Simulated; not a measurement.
# NiTe, r2SCAN +U: a self-consistent calculation at fixed positions

Program: an electronic-structure code (development build), plane waves with its own PAW datasets. The cell is a known structure type with other elements put in, at an estimated volume. It was generated, and needn't be a real material.

## Input

Lengths are in Å, energies in eV and positions fractional. Keys for the starting density, mixing and convergence are left out.

```yaml
crystal:
  lattice:
    - [0.0, 2.8560918, 2.8560918]
    - [2.8560918, 0.0, 2.8560918]
    - [2.8560918, 2.8560918, 0.0]
  atoms:
    - { symbol: Ni, position: [0.0, 0.0, 0.0], spin: 2.0 }
    - { symbol: Te, position: [0.5, 0.5, 0.5] }
kpoints:
  mp_grid: { grid: [6, 6, 6], shift: [0.0, 0.0, 0.0] }
magnetization:
  spin_polarized: true
scf:
  occupations: { method: fermi_dirac }
hamiltonian:
  pseudopotentials: { kind: paw }
  xc: r2scan
  hubbard:
    projectors: all-electron-ortho-atomic
    sites: [{ species: Ni, l: d, u_eff: 3.72 }]
basis:
  ecutwfc: 500
```

## Result

- Free energy: -12838.8774 eV per cell, -6419.4387 eV per atom (its zero depends on the PAW datasets)
- Energy extrapolated to zero smearing: -12838.8606 eV per cell
- Valence electrons: 34
- k-points at the start of the run: 112 (the crystal's symmetry wasn't imposed)
- Spin: collinear
- Total spin moment of the cell: about 1.3 μB

Electrons near each atom are the smooth valence density's integral over a sphere (radii in Å: Ni 1.38, Te 1.40). The spheres may overlap, only waves up to 11 Å⁻¹ are summed, and the values aren't ionic charges. The spin moments are the program's own, from other spheres that don't overlap.

| Atom | Electrons | Spin moment, μB |
|---|---|---|
| Ni 1 | 17.10 | 1.31 |
| Te 2 | 14.05 | 0.00 |

Eigenvalues of the Hubbard occupation matrices (spin up; spin down):

- Ni 1 3d: 0.98 0.99 0.99 0.99 0.99; 0.11 0.59 0.99 0.99 0.99

Long-wave Fourier components of the smooth valence density, as the integral over the cell of the density times exp(-iG·r), in electrons:

| h k l | d, Å | Re | Im |
|---|---|---|---|
| 1 1 1 | 3.298 | 3.96 | 0.00 |
| 0 0 1 | 3.298 | 3.96 | 0.00 |
| 0 1 0 | 3.298 | 3.96 | 0.00 |
| 1 0 0 | 3.298 | 3.96 | 0.00 |
| 0 1 1 | 2.856 | 22.2 | 0.00 |
| 1 0 1 | 2.856 | 22.2 | 0.00 |
| 1 1 0 | 2.856 | 22.1 | 0.00 |
| 1 2 1 | 2.020 | 16.6 | 0.00 |
| 2 1 1 | 2.020 | 16.6 | 0.00 |
| 0 1 -1 | 2.020 | 16.6 | 0.00 |
| 1 0 -1 | 2.020 | 16.6 | 0.00 |
| 1 1 2 | 2.020 | 16.7 | 0.00 |
| 1 -1 0 | 2.020 | 16.7 | 0.00 |
| 0 2 1 | 1.722 | 4.46 | 0.00 |

This state isn't known to be the ground state.
